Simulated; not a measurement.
# Tl3AsS3, PBE: a self-consistent calculation at fixed positions

Program: an electronic-structure code (development build), plane waves with its own PAW datasets. The cell is strained, with displaced atoms. It was generated, and needn't be a real material.

## Input

Lengths are in Å, energies in eV and positions fractional. Keys for the starting density, mixing and convergence are left out.

```yaml
crystal:
  lattice:
    - [6.138968, 0.001491, -0.040312]
    - [-1.677299, 5.853251, 0.022155]
    - [-1.715198, -2.193287, 5.422561]
  atoms:
    - { symbol: Tl, position: [0.982321, 0.996, 0.602633] }
    - { symbol: Tl, position: [0.634852, 0.013178, 0.023791] }
    - { symbol: Tl, position: [0.985464, 0.597801, 0.973958] }
    - { symbol: As, position: [0.456361, 0.438689, 0.452351] }
    - { symbol: S, position: [0.396089, 0.438941, 0.04614] }
    - { symbol: S, position: [0.04522, 0.437618, 0.434573] }
    - { symbol: S, position: [0.454997, 0.099819, 0.463525] }
kpoints:
  mp_grid: { grid: [4, 4, 4], shift: [0.5, 0.0, 0.0] }
magnetization:
  spin_polarized: false
scf:
  occupations: { method: fermi_dirac }
  lower_state_search: "off"
hamiltonian:
  pseudopotentials: { kind: paw }
  xc: pbe
basis:
  ecutwfc: 420
```

## Result

- Free energy: -41896.4948 eV per cell, -5985.2135 eV per atom (its zero depends on the PAW datasets)
- Energy extrapolated to zero smearing: -41896.4941 eV per cell
- Valence electrons: 72
- k-points at the start of the run: 32
- Spin: not polarised

Electrons near each atom are the smooth valence density's integral over a sphere (radii in Å: Tl 1.40, As 1.40, S 1.32). The spheres may overlap, only waves up to 11 Å⁻¹ are summed, and the values aren't ionic charges.

| Atom | Electrons |
|---|---|
| Tl 1 | 11.15 |
| Tl 2 | 11.16 |
| Tl 3 | 11.15 |
| As 4 | 14.12 |
| S 5 | 5.20 |
| S 6 | 5.18 |
| S 7 | 5.41 |

Long-wave Fourier components of the smooth valence density, as its integral over the cell times exp(-iG·r), in electrons:

| h k l | d, Å | Re | Im |
|---|---|---|---|
| 1 0 0 | 5.438 | -2.40 | 0.89 |
| 0 1 0 | 5.429 | -4.74 | -5.75 |
| 0 0 1 | 5.415 | -4.54 | -1.71 |
| 1 0 -1 | 4.908 | 5.96 | -1.96 |
| 1 -1 0 | 4.882 | 5.72 | 0.36 |
| 0 1 -1 | 4.845 | 5.60 | 3.00 |
| 1 -1 -1 | 3.649 | -22.9 | 0.31 |
| 1 1 -1 | 3.632 | -21.4 | 1.79 |
| 1 -1 1 | 3.603 | -19.8 | 4.68 |
| 0 1 1 | 3.271 | -1.20 | 15.5 |
| 1 1 0 | 3.270 | 0.33 | 20.4 |
| 1 0 1 | 3.256 | 2.23 | 17.6 |
| 2 0 -1 | 2.929 | -10.9 | -10.3 |
| 1 0 -2 | 2.918 | -9.54 | 7.50 |

This state isn't known to be the ground state.
